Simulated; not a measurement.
# Sm2K2S4, PBE: a self-consistent calculation at fixed positions

Program: an electronic-structure code (development build), plane waves with its own PAW datasets. The cell is a known structure type with other elements put in, at an estimated volume. It was generated, and needn't be a real material.

## Input

Lengths are in Å, energies in eV and positions fractional. Keys for the starting density, mixing and convergence are left out.

```yaml
crystal:
  lattice:
    - [0.0, 7.25632319, 0.0]
    - [-2.09472088, 1.2093872, 7.29200669]
    - [2.09472088, 1.2093872, 7.29200669]
  atoms:
    - { symbol: Sm, position: [0.25, 0.25, 0.25], spin: 5.0 }
    - { symbol: Sm, position: [0.75, 0.75, 0.75], spin: 5.0 }
    - { symbol: K, position: [0.0, 0.0, 0.0] }
    - { symbol: K, position: [0.5, 0.5, 0.5] }
    - { symbol: S, position: [0.38191, 0.85427, 0.85427] }
    - { symbol: S, position: [0.88191, 0.35427, 0.35427] }
    - { symbol: S, position: [0.11809, 0.64573, 0.64573] }
    - { symbol: S, position: [0.61809, 0.14573, 0.14573] }
kpoints:
  mp_grid: { grid: [3, 5, 5], shift: [0.5, 0.5, 0.5] }
magnetization:
  spin_polarized: true
scf:
  occupations: { method: fermi_dirac }
hamiltonian:
  pseudopotentials: { kind: paw }
  xc: pbe
basis:
  ecutwfc: 420
```

## Result

- Free energy: -23186.6896 eV per cell, -2898.3362 eV per atom (its zero depends on the PAW datasets)
- Energy extrapolated to zero smearing: -23186.4988 eV per cell
- Valence electrons: 74
- k-points at the start of the run: 38 (the crystal's symmetry wasn't imposed)
- Spin: collinear
- Total spin moment of the cell: about 10.0 μB

Electrons near each atom are the smooth valence density's integral over a sphere (radii in Å: Sm 1.40, K 1.40, S 1.32). The spheres may overlap, only waves up to 11 Å⁻¹ are summed, and the values aren't ionic charges. The spin moments are the program's own, from other spheres that don't overlap.

| Atom | Electrons | Spin moment, μB |
|---|---|---|
| Sm 1 | 13.63 | 5.25 |
| Sm 2 | 13.63 | 5.25 |
| K 3 | 7.85 | -0.01 |
| K 4 | 7.85 | -0.01 |
| S 5 | 5.33 | -0.15 |
| S 6 | 5.33 | -0.15 |
| S 7 | 5.33 | -0.15 |
| S 8 | 5.33 | -0.15 |

Long-wave Fourier components of the smooth valence density, as its integral over the cell times exp(-iG·r), in electrons:

| h k l | d, Å | Re | Im |
|---|---|---|---|
| 0 1 1 | 7.292 | -17.8 | 0.00 |
| 0 2 2 | 3.646 | 19.8 | 0.00 |
| 1 0 1 | 3.579 | -7.17 | 0.00 |
| 1 1 0 | 3.579 | -7.17 | 0.00 |
| 2 0 0 | 3.579 | -7.17 | 0.00 |
| 1 0 -1 | 3.444 | 17.8 | 0.00 |
| 1 -1 0 | 3.444 | 17.8 | 0.00 |
| 2 1 1 | 3.444 | 17.7 | 0.00 |
| 1 1 2 | 3.023 | 37.9 | 0.00 |
| 1 2 1 | 3.023 | 37.9 | 0.00 |
| 2 -1 -1 | 3.023 | 37.9 | 0.00 |
| 1 -2 -1 | 2.793 | -2.78 | 0.00 |
| 1 -1 -2 | 2.793 | -2.78 | 0.00 |
| 2 2 2 | 2.793 | -2.78 | 0.00 |

This state isn't known to be the ground state. An open f shell has many self-consistent states, and a run often ends in a higher one.
